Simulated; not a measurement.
# Au2Bi2, RPBE with spin-orbit coupling: a self-consistent calculation at fixed positions

Program: an electronic-structure code (development build), plane waves with its own PAW datasets. The cell is a known structure type with other elements put in, at an estimated volume. It was generated, and needn't be a real material.

## Input

Lengths are in Å, energies in eV and positions fractional. Keys for the starting density, mixing and convergence are left out.

```yaml
crystal:
  lattice:
    - [0.0, 4.432727, 0.0]
    - [4.432727, 0.0, 0.0]
    - [2.216363, 2.216363, -5.399596]
  atoms:
    - { symbol: Au, position: [0.11, 0.11, 0.78] }
    - { symbol: Au, position: [0.89, 0.89, 0.22] }
    - { symbol: Bi, position: [0.36, 0.36, 0.28] }
    - { symbol: Bi, position: [0.64, 0.64, 0.72] }
kpoints:
  mp_grid: { grid: [5, 5, 4], shift: [0.0, 0.0, 0.0] }
magnetization:
  noncollinear: true
  spin_orbit: true
scf:
  occupations: { method: fermi_dirac }
hamiltonian:
  pseudopotentials: { kind: paw_fr }
  xc: rpbe
basis:
  ecutwfc: 420
```

## Result

- Free energy: -51308.5011 eV per cell, -12827.1253 eV per atom (its zero depends on the PAW datasets)
- Energy extrapolated to zero smearing: -51308.4543 eV per cell
- Valence electrons: 68
- k-points at the start of the run: 33
- Spin: spinor wavefunctions, with every site's spin moment under 0.01 μB

Electrons near each atom are the smooth valence density's integral over a sphere (radii in Å: Au 1.40, Bi 1.40). The spheres may overlap, only waves up to 11 Å⁻¹ are summed, and the values aren't ionic charges.

| Atom | Electrons |
|---|---|
| Au 1 | 17.98 |
| Au 2 | 17.98 |
| Bi 3 | 12.82 |
| Bi 4 | 12.82 |

Long-wave Fourier components of the smooth valence density, as its integral over the cell times exp(-iG·r), in electrons:

| h k l | d, Å | Re | Im |
|---|---|---|---|
| 0 0 1 | 5.400 | 1.61 | 0.00 |
| 0 1 0 | 4.101 | 9.19 | 0.00 |
| 1 0 0 | 4.101 | 9.19 | 0.00 |
| 0 1 1 | 4.101 | 9.19 | 0.00 |
| 1 0 1 | 4.101 | 9.19 | 0.00 |
| 1 1 1 | 3.134 | 40.7 | 0.00 |
| 1 -1 0 | 3.134 | 40.8 | 0.00 |
| 0 1 2 | 2.794 | 2.13 | 0.00 |
| 0 1 -1 | 2.794 | 2.13 | 0.00 |
| 1 0 2 | 2.794 | 2.13 | 0.00 |
| 1 0 -1 | 2.794 | 2.13 | 0.00 |
| 1 1 2 | 2.711 | 1.31 | 0.00 |
| 1 1 0 | 2.711 | 1.32 | 0.00 |
| 1 -1 1 | 2.711 | 1.31 | 0.00 |

This state isn't known to be the ground state.
